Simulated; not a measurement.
# HfRb2F6, a composed functional: a self-consistent calculation at fixed positions

Program: an electronic-structure code (development build), plane waves with its own PAW datasets. The cell is a known structure type with other elements put in, at an estimated volume. It was generated, and needn't be a real material.

## Input

Lengths are in Å, energies in eV and positions fractional. Keys for the starting density, mixing and convergence are left out.

```yaml
crystal:
  lattice:
    - [3.198791, 5.540467, 0.0]
    - [-3.198791, 5.540467, 0.0]
    - [0.0, 0.0, 5.005933]
  atoms:
    - { symbol: Hf, position: [0.0, 0.0, 0.0] }
    - { symbol: Rb, position: [0.3333, 0.3334, 0.692] }
    - { symbol: Rb, position: [0.6667, 0.6666, 0.308] }
    - { symbol: F, position: [0.16, 0.68, 0.198] }
    - { symbol: F, position: [0.16, 0.16, 0.198] }
    - { symbol: F, position: [0.68, 0.16, 0.198] }
    - { symbol: F, position: [0.84, 0.32, 0.802] }
    - { symbol: F, position: [0.32, 0.84, 0.802] }
    - { symbol: F, position: [0.84, 0.84, 0.802] }
kpoints:
  mp_grid: { grid: [2, 2, 3], shift: [0, 0, 0] }
magnetization:
  spin_polarized: false
scf:
  occupations: { method: fermi_dirac }
hamiltonian:
  pseudopotentials: { kind: paw }
  xc: { preset: r2scan0, exx: 0.164 }
basis:
  ecutwfc: 500
```

## Result

The hybrid ran on the mesh above. Its free energy and density were then corrected to a 3×3×4 mesh, by adding the change that an r2SCAN run showed between the two meshes.

- Free energy: -27158.0632 eV per cell, -3017.5626 eV per atom (its zero depends on the PAW datasets)
- Valence electrons: 86
- k-points at the start of the run: 6
- Spin: not polarised

Electrons near each atom are the smooth valence density's integral over a sphere (radii in Å: Hf 1.40, Rb 1.40, F 0.96). The spheres may overlap, only waves up to 11 Å⁻¹ are summed, and the values aren't ionic charges.

| Atom | Electrons |
|---|---|
| Hf 1 | 24.27 |
| Rb 2 | 7.43 |
| Rb 3 | 7.43 |
| F 4 | 6.77 |
| F 5 | 6.77 |
| F 6 | 6.77 |
| F 7 | 6.77 |
| F 8 | 6.77 |
| F 9 | 6.77 |

Long-wave Fourier components of the smooth valence density, as its integral over the cell times exp(-iG·r), in electrons:

| h k l | d, Å | Re | Im |
|---|---|---|---|
| 0 1 0 | 5.540 | 24.0 | 0.00 |
| 1 1 0 | 5.540 | 24.0 | 0.00 |
| 1 0 0 | 5.540 | 24.0 | 0.00 |
| 0 0 1 | 5.006 | 29.7 | 0.00 |
| 0 1 1 | 3.714 | 23.1 | 0.00 |
| 0 1 -1 | 3.714 | 24.3 | 0.00 |
| 1 1 1 | 3.714 | 24.3 | 0.00 |
| 1 1 -1 | 3.714 | 23.1 | 0.00 |
| 1 0 1 | 3.714 | 23.1 | 0.00 |
| 1 0 -1 | 3.714 | 24.3 | 0.00 |
| 1 2 0 | 3.199 | 15.6 | 0.00 |
| 1 -1 0 | 3.199 | 15.6 | 0.00 |
| 2 1 0 | 3.199 | 15.6 | 0.00 |
| 0 2 0 | 2.770 | -3.22 | 0.00 |

This state isn't known to be the ground state.
